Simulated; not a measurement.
# Mn4Ge4As4, r2SCAN: a self-consistent calculation at fixed positions

Program: an electronic-structure code (development build), plane waves with its own PAW datasets. The cell is a known structure type with other elements put in, then strained and with its atoms displaced. It was generated, and needn't be a real material.

## Input

Lengths are in Å, energies in eV and positions fractional. Keys for the starting density, mixing and convergence are left out.

```yaml
crystal:
  lattice:
    - [7.33465, 0.068247, -0.079433]
    - [0.039797, 3.965979, -0.026147]
    - [-0.092143, -0.052014, 8.041015]
  atoms:
    - { symbol: Mn, position: [0.151259, 0.250791, 0.040808] }
    - { symbol: Mn, position: [0.361945, 0.746488, 0.555205] }
    - { symbol: Mn, position: [0.647648, 0.247167, 0.454407] }
    - { symbol: Mn, position: [0.854436, 0.764574, 0.940852] }
    - { symbol: Ge, position: [0.279437, 0.246805, 0.361937] }
    - { symbol: Ge, position: [0.222178, 0.773173, 0.869658] }
    - { symbol: Ge, position: [0.757899, 0.240839, 0.133677] }
    - { symbol: Ge, position: [0.723905, 0.755861, 0.626502] }
    - { symbol: As, position: [0.028816, 0.266423, 0.686762] }
    - { symbol: As, position: [0.472284, 0.764656, 0.180674] }
    - { symbol: As, position: [0.529591, 0.253927, 0.812765] }
    - { symbol: As, position: [0.976808, 0.74592, 0.315722] }
kpoints:
  mp_grid: { grid: [3, 5, 3], shift: [0.0, 0.5, 0.0] }
magnetization:
  spin_polarized: false
scf:
  occupations: { method: methfessel_paxton, width: 0.1342 }
  lower_state_search: "off"
hamiltonian:
  pseudopotentials: { kind: paw }
  xc: r2scan
basis:
  ecutwfc: 500
```

## Result

- Free energy: -52273.8145 eV per cell, -4356.1512 eV per atom (its zero depends on the PAW datasets)
- Energy extrapolated to zero smearing: -52273.8139 eV per cell
- Valence electrons: 176
- k-points at the start of the run: 23
- Spin: not polarised

Electrons near each atom are the smooth valence density's integral over a sphere (radii in Å: Mn 1.40, Ge 1.40, As 1.40). The spheres may overlap, only waves up to 11 Å⁻¹ are summed, and the values aren't ionic charges.

| Atom | Electrons |
|---|---|
| Mn 1 | 14.22 |
| Mn 2 | 14.17 |
| Mn 3 | 14.25 |
| Mn 4 | 14.15 |
| Ge 5 | 12.83 |
| Ge 6 | 12.92 |
| Ge 7 | 12.78 |
| Ge 8 | 12.93 |
| As 9 | 13.69 |
| As 10 | 13.70 |
| As 11 | 13.69 |
| As 12 | 13.65 |

Long-wave Fourier components of the smooth valence density, as its integral over the cell times exp(-iG·r), in electrons:

| h k l | d, Å | Re | Im |
|---|---|---|---|
| 0 0 1 | 8.039 | 0.28 | 1.86 |
| 1 0 0 | 7.332 | -2.29 | 0.13 |
| 1 0 -1 | 5.478 | 15.3 | -3.49 |
| 1 0 1 | 5.359 | 14.5 | -0.44 |
| 0 0 2 | 4.019 | 2.93 | 0.58 |
| 0 1 0 | 3.965 | 3.17 | -0.13 |
| 2 0 0 | 3.666 | -10.3 | -2.65 |
| 0 1 -1 | 3.574 | 7.57 | 0.46 |
| 1 0 -2 | 3.558 | -15.5 | -3.82 |
| 0 1 1 | 3.538 | -1.74 | -1.40 |
| 1 1 0 | 3.516 | -1.34 | 1.85 |
| 1 0 2 | 3.492 | 14.0 | 5.15 |
| 1 -1 0 | 3.460 | -1.17 | -0.95 |
| 2 0 -1 | 3.364 | -10.3 | -2.74 |

This state isn't known to be the ground state.
